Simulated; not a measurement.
# Ca4Ti4N8, PBE: a self-consistent calculation at fixed positions

Program: an electronic-structure code (development build), plane waves with its own PAW datasets. The cell is strained, with displaced atoms. It was generated, and needn't be a real material.

## Input

Lengths are in Å, energies in eV and positions fractional. Keys for the starting density, mixing and convergence are left out.

```yaml
crystal:
  lattice:
    - [3.839895, 0.013819, -0.011468]
    - [0.025372, 7.053099, -0.014506]
    - [-0.021974, -0.015139, 7.315323]
  atoms:
    - { symbol: Ca, position: [0.094683, 0.98904, 0.835369] }
    - { symbol: Ca, position: [0.099438, 0.50809, 0.871473] }
    - { symbol: Ca, position: [0.581513, 0.256393, 0.149551] }
    - { symbol: Ca, position: [0.597363, 0.739556, 0.145156] }
    - { symbol: Ti, position: [0.063303, 0.97792, 0.409002] }
    - { symbol: Ti, position: [0.069454, 0.482756, 0.416282] }
    - { symbol: Ti, position: [0.589848, 0.223879, 0.58896] }
    - { symbol: Ti, position: [0.594449, 0.743473, 0.573236] }
    - { symbol: "N", position: [0.57649, 0.98994, 0.460925] }
    - { symbol: "N", position: [0.615807, 0.492874, 0.460627] }
    - { symbol: "N", position: [0.076091, 0.243954, 0.521954] }
    - { symbol: "N", position: [0.069851, 0.762204, 0.524873] }
    - { symbol: "N", position: [0.153247, 0.021632, 0.151969] }
    - { symbol: "N", position: [0.129396, 0.485268, 0.181176] }
    - { symbol: "N", position: [0.634412, 0.246252, 0.846674] }
    - { symbol: "N", position: [0.617797, 0.766406, 0.833488] }
kpoints:
  mp_grid: { grid: [5, 3, 3], shift: [0.0, 0.5, 0.0] }
magnetization:
  spin_polarized: false
scf:
  occupations: { method: fermi_dirac }
  lower_state_search: "off"
hamiltonian:
  pseudopotentials: { kind: paw }
  xc: pbe
basis:
  ecutwfc: 420
```

## Result

- Free energy: -20356.9125 eV per cell, -1272.3070 eV per atom (its zero depends on the PAW datasets)
- Energy extrapolated to zero smearing: -20356.9122 eV per cell
- Valence electrons: 128
- k-points at the start of the run: 23
- Spin: not polarised

Electrons near each atom are the smooth valence density's integral over a sphere (radii in Å: Ca 1.40, Ti 1.40, N 1.02). The spheres may overlap, only waves up to 11 Å⁻¹ are summed, and the values aren't ionic charges.

| Atom | Electrons |
|---|---|
| Ca 1 | 8.66 |
| Ca 2 | 8.60 |
| Ca 3 | 8.74 |
| Ca 4 | 8.61 |
| Ti 5 | 12.60 |
| Ti 6 | 12.85 |
| Ti 7 | 12.14 |
| Ti 8 | 12.40 |
| N 9 | 5.19 |
| N 10 | 5.14 |
| N 11 | 5.13 |
| N 12 | 5.24 |
| N 13 | 4.80 |
| N 14 | 5.01 |
| N 15 | 4.84 |
| N 16 | 4.86 |

Long-wave Fourier components of the smooth valence density, as its integral over the cell times exp(-iG·r), in electrons:

| h k l | d, Å | Re | Im |
|---|---|---|---|
| 0 0 1 | 7.315 | -24.7 | -2.02 |
| 0 1 0 | 7.053 | 1.53 | 0.38 |
| 0 1 -1 | 5.088 | -0.98 | -4.10 |
| 0 1 1 | 5.067 | -3.14 | 2.01 |
| 1 0 0 | 3.840 | 1.08 | 2.39 |
| 0 0 2 | 3.658 | 16.4 | 2.31 |
| 0 2 0 | 3.526 | -0.13 | 2.08 |
| 1 0 -1 | 3.408 | 2.74 | 0.60 |
| 1 0 1 | 3.392 | -7.31 | -7.26 |
| 1 1 0 | 3.383 | -1.82 | -0.04 |
| 1 -1 0 | 3.362 | -0.21 | -0.78 |
| 0 1 -2 | 3.252 | 0.65 | 2.45 |
| 0 1 2 | 3.241 | -3.20 | 0.27 |
| 0 2 -1 | 3.182 | -2.37 | 9.73 |

This state isn't known to be the ground state.
